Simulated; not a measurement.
# TlCl, PBE: a self-consistent calculation at fixed positions

Program: an electronic-structure code (development build), plane waves with its own PAW datasets. The cell matches entry 1011364 of the Crystallography Open Database, at 1.035 times its volume per atom.

## Input

Lengths are in Å, energies in eV and positions fractional. Keys for the starting density, mixing and convergence are left out.

```yaml
crystal:
  lattice:
    - [3.874449, 0.0, 0.0]
    - [0.0, 3.874449, 0.0]
    - [0.0, 0.0, 3.874449]
  atoms:
    - { symbol: Tl, position: [0.0, 0.0, 0.0] }
    - { symbol: Cl, position: [0.5, 0.5, 0.5] }
kpoints:
  mp_grid: { grid: [5, 5, 5], shift: [0.5, 0.5, 0.5] }
magnetization:
  spin_polarized: false
scf:
  occupations: { method: fermi_dirac }
  lower_state_search: "off"
hamiltonian:
  pseudopotentials: { kind: paw }
  xc: pbe
basis:
  ecutwfc: 420
```

## Result

- Free energy: -12525.6084 eV per cell, -6262.8042 eV per atom (its zero depends on the PAW datasets)
- Energy extrapolated to zero smearing: -12525.6084 eV per cell
- Valence electrons: 20
- k-points at the start of the run: 10
- Spin: not polarised

Electrons near each atom are the smooth valence density's integral over a sphere (radii in Å: Tl 1.40, Cl 1.28). The spheres may overlap, only waves up to 11 Å⁻¹ are summed, and the values aren't ionic charges.

| Atom | Electrons |
|---|---|
| Tl 1 | 11.11 |
| Cl 2 | 6.15 |

Long-wave Fourier components of the smooth valence density, as its integral over the cell times exp(-iG·r), in electrons:

| h k l | d, Å | Re | Im |
|---|---|---|---|
| 0 0 1 | 3.874 | 3.88 | 0.00 |
| 0 1 0 | 3.874 | 3.88 | 0.00 |
| 1 0 0 | 3.874 | 3.88 | 0.00 |
| 0 1 1 | 2.740 | 9.31 | 0.00 |
| 0 1 -1 | 2.740 | 9.31 | 0.00 |
| 1 0 1 | 2.740 | 9.31 | 0.00 |
| 1 0 -1 | 2.740 | 9.31 | 0.00 |
| 1 1 0 | 2.740 | 9.31 | 0.00 |
| 1 -1 0 | 2.740 | 9.31 | 0.00 |
| 1 1 1 | 2.237 | 2.81 | 0.00 |
| 1 1 -1 | 2.237 | 2.81 | 0.00 |
| 1 -1 1 | 2.237 | 2.81 | 0.00 |
| 1 -1 -1 | 2.237 | 2.81 | 0.00 |
| 0 0 2 | 1.937 | 4.81 | 0.00 |

This state isn't known to be the ground state.
